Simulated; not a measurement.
# Rb4Y4Ga4, r2SCAN: a self-consistent calculation at fixed positions

Program: an electronic-structure code (development build), plane waves with its own PAW datasets. The cell is a known structure type with other elements put in, at an estimated volume, with no exact symmetry. It was generated, and needn't be a real material.

## Input

Lengths are in Å, energies in eV and positions fractional. Keys for the starting density, mixing and convergence are left out.

```yaml
crystal:
  lattice:
    - [7.79159229, 0.04131082, 0.04444749]
    - [0.02811128, 5.33004975, -0.02328858]
    - [0.04870985, -0.03750518, 8.56684347]
  atoms:
    - { symbol: Rb, position: [0.572665, 0.253305, 0.162357] }
    - { symbol: Rb, position: [0.940644, 0.754338, 0.647015] }
    - { symbol: Rb, position: [0.070114, 0.246218, 0.323292] }
    - { symbol: Rb, position: [0.443556, 0.788877, 0.854413] }
    - { symbol: "Y", position: [0.201472, 0.243183, 0.946552] }
    - { symbol: "Y", position: [0.313141, 0.781621, 0.460637] }
    - { symbol: "Y", position: [0.677509, 0.268247, 0.541541] }
    - { symbol: "Y", position: [0.782022, 0.754626, 0.038955] }
    - { symbol: Ga, position: [0.584922, 0.227036, 0.833241] }
    - { symbol: Ga, position: [0.886125, 0.787705, 0.302919] }
    - { symbol: Ga, position: [0.129421, 0.199702, 0.650329] }
    - { symbol: Ga, position: [0.37715, 0.718075, 0.173646] }
kpoints:
  mp_grid: { grid: [3, 4, 2], shift: [0.0, 0.5, 0.0] }
magnetization:
  spin_polarized: false
scf:
  occupations: { method: methfessel_paxton, width: 0.023 }
  lower_state_search: "off"
hamiltonian:
  pseudopotentials: { kind: paw }
  xc: r2scan
basis:
  ecutwfc: 500
```

## Result

- Free energy: -43699.8116 eV per cell, -3641.6510 eV per atom (its zero depends on the PAW datasets)
- Energy extrapolated to zero smearing: -43699.8117 eV per cell
- Valence electrons: 132
- k-points at the start of the run: 12
- Spin: not polarised

Electrons near each atom are the smooth valence density's integral over a sphere (radii in Å: Rb 1.40, Y 1.40, Ga 1.40). The spheres may overlap, only waves up to 11 Å⁻¹ are summed, and the values aren't ionic charges.

| Atom | Electrons |
|---|---|
| Rb 1 | 7.63 |
| Rb 2 | 7.59 |
| Rb 3 | 7.61 |
| Rb 4 | 7.69 |
| Y 5 | 8.87 |
| Y 6 | 8.91 |
| Y 7 | 8.85 |
| Y 8 | 8.97 |
| Ga 9 | 12.18 |
| Ga 10 | 12.14 |
| Ga 11 | 12.09 |
| Ga 12 | 12.11 |

Long-wave Fourier components of the smooth valence density, as its integral over the cell times exp(-iG·r), in electrons:

| h k l | d, Å | Re | Im |
|---|---|---|---|
| 0 0 1 | 8.566 | 1.08 | -2.23 |
| 1 0 0 | 7.791 | -4.80 | -2.95 |
| 1 0 1 | 5.797 | -17.2 | -0.87 |
| 1 0 -1 | 5.731 | -21.9 | 5.50 |
| 0 1 0 | 5.330 | 8.82 | -0.17 |
| 0 1 -1 | 4.543 | -28.0 | -2.53 |
| 0 1 1 | 4.508 | 22.9 | 6.29 |
| 1 1 0 | 4.421 | 0.78 | 1.16 |
| 1 -1 0 | 4.377 | 6.14 | -3.48 |
| 0 0 2 | 4.283 | -8.63 | -2.73 |
| 1 1 -1 | 3.930 | -11.8 | 8.78 |
| 1 1 1 | 3.927 | -7.49 | -1.34 |
| 1 -1 1 | 3.920 | 11.4 | 1.75 |
| 2 0 0 | 3.895 | 0.63 | -1.80 |

This state isn't known to be the ground state.
